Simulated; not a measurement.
# Si4Co2Tb2O2Pr2Te, a composed functional: a self-consistent calculation at fixed positions

Program: an electronic-structure code (development build), plane waves with its own PAW datasets. The cell is a stack of two films. It was generated, and needn't be a real material.

## Input

Lengths are in Å, energies in eV and positions fractional. Keys for the starting density, mixing and convergence are left out.

```yaml
crystal:
  lattice:
    - [4.088234, -0.030884, -0.00935]
    - [-0.031123, 4.201338, -0.023646]
    - [-0.035763, -0.089744, 15.665097]
  atoms:
    - { symbol: Si, position: [0.449421, 0.082545, 0.49084] }
    - { symbol: Si, position: [0.950412, 0.584031, 0.481321] }
    - { symbol: Co, position: [0.434227, 0.559758, 0.406065] }
    - { symbol: Co, position: [0.941096, 0.581751, 0.049866] }
    - { symbol: Tb, position: [0.425698, 0.074251, 0.120061] }
    - { symbol: Tb, position: [0.956782, 0.082301, 0.339136] }
    - { symbol: Si, position: [0.447913, 0.527881, 0.278048] }
    - { symbol: Si, position: [0.972922, 0.575835, 0.177818] }
    - { symbol: O, position: [0.013379, 0.235108, 0.697329] }
    - { symbol: O, position: [0.537399, 0.693647, 0.682361] }
    - { symbol: Pr, position: [0.035712, 0.776453, 0.622701] }
    - { symbol: Pr, position: [0.538547, 0.20618, 0.772439] }
    - { symbol: Te, position: [0.993939, 0.708171, 0.900714] }
kpoints:
  mp_grid: { grid: [5, 4, 2], shift: [0.0, 0.0, 0.5] }
magnetization:
  spin_polarized: false
scf:
  occupations: { method: fermi_dirac }
  lower_state_search: standard
hamiltonian:
  pseudopotentials: { kind: paw }
  xc: { exchange: r2scan, correlation: pbe }
basis:
  ecutwfc: 500
```

## Result

- Free energy: -54751.9060 eV per cell, -4211.6851 eV per atom (its zero depends on the PAW datasets)
- Energy extrapolated to zero smearing: -54751.5388 eV per cell
- Valence electrons: 142
- k-points at the start of the run: 20
- Spin: not polarised

Electrons near each atom are the smooth valence density's integral over a sphere (radii in Å: Si 1.40, Co 1.39, Tb 1.40, O 0.95, Pr 1.40, Te 1.40). The spheres may overlap, only waves up to 11 Å⁻¹ are summed, and the values aren't ionic charges.

| Atom | Electrons |
|---|---|
| Si 1 | 3.21 |
| Si 2 | 3.66 |
| Co 3 | 17.26 |
| Co 4 | 16.86 |
| Tb 5 | 16.71 |
| Tb 6 | 16.78 |
| Si 7 | 3.79 |
| Si 8 | 3.80 |
| O 9 | 5.73 |
| O 10 | 5.71 |
| Pr 11 | 10.68 |
| Pr 12 | 10.31 |
| Te 13 | 14.20 |

Long-wave Fourier components of the smooth valence density, as its integral over the cell times exp(-iG·r), in electrons:

| h k l | d, Å | Re | Im |
|---|---|---|---|
| 0 0 1 | 15.664 | 0.15 | -9.54 |
| 0 0 2 | 7.832 | 0.07 | 1.35 |
| 0 0 3 | 5.221 | 19.7 | -33.1 |
| 0 1 0 | 4.201 | -6.01 | 11.9 |
| 1 0 0 | 4.088 | 13.4 | -2.13 |
| 0 1 -1 | 4.069 | 6.81 | 7.83 |
| 0 1 1 | 4.046 | -9.14 | 0.20 |
| 1 0 -1 | 3.960 | 16.6 | -0.29 |
| 1 0 1 | 3.951 | 7.39 | 10.2 |
| 0 0 4 | 3.916 | -33.4 | -1.58 |
| 0 1 -2 | 3.720 | -17.4 | 28.6 |
| 0 1 2 | 3.684 | -19.3 | 12.1 |
| 1 0 -2 | 3.631 | 11.9 | -5.96 |
| 1 0 2 | 3.617 | 6.93 | 2.64 |

This state isn't known to be the ground state.
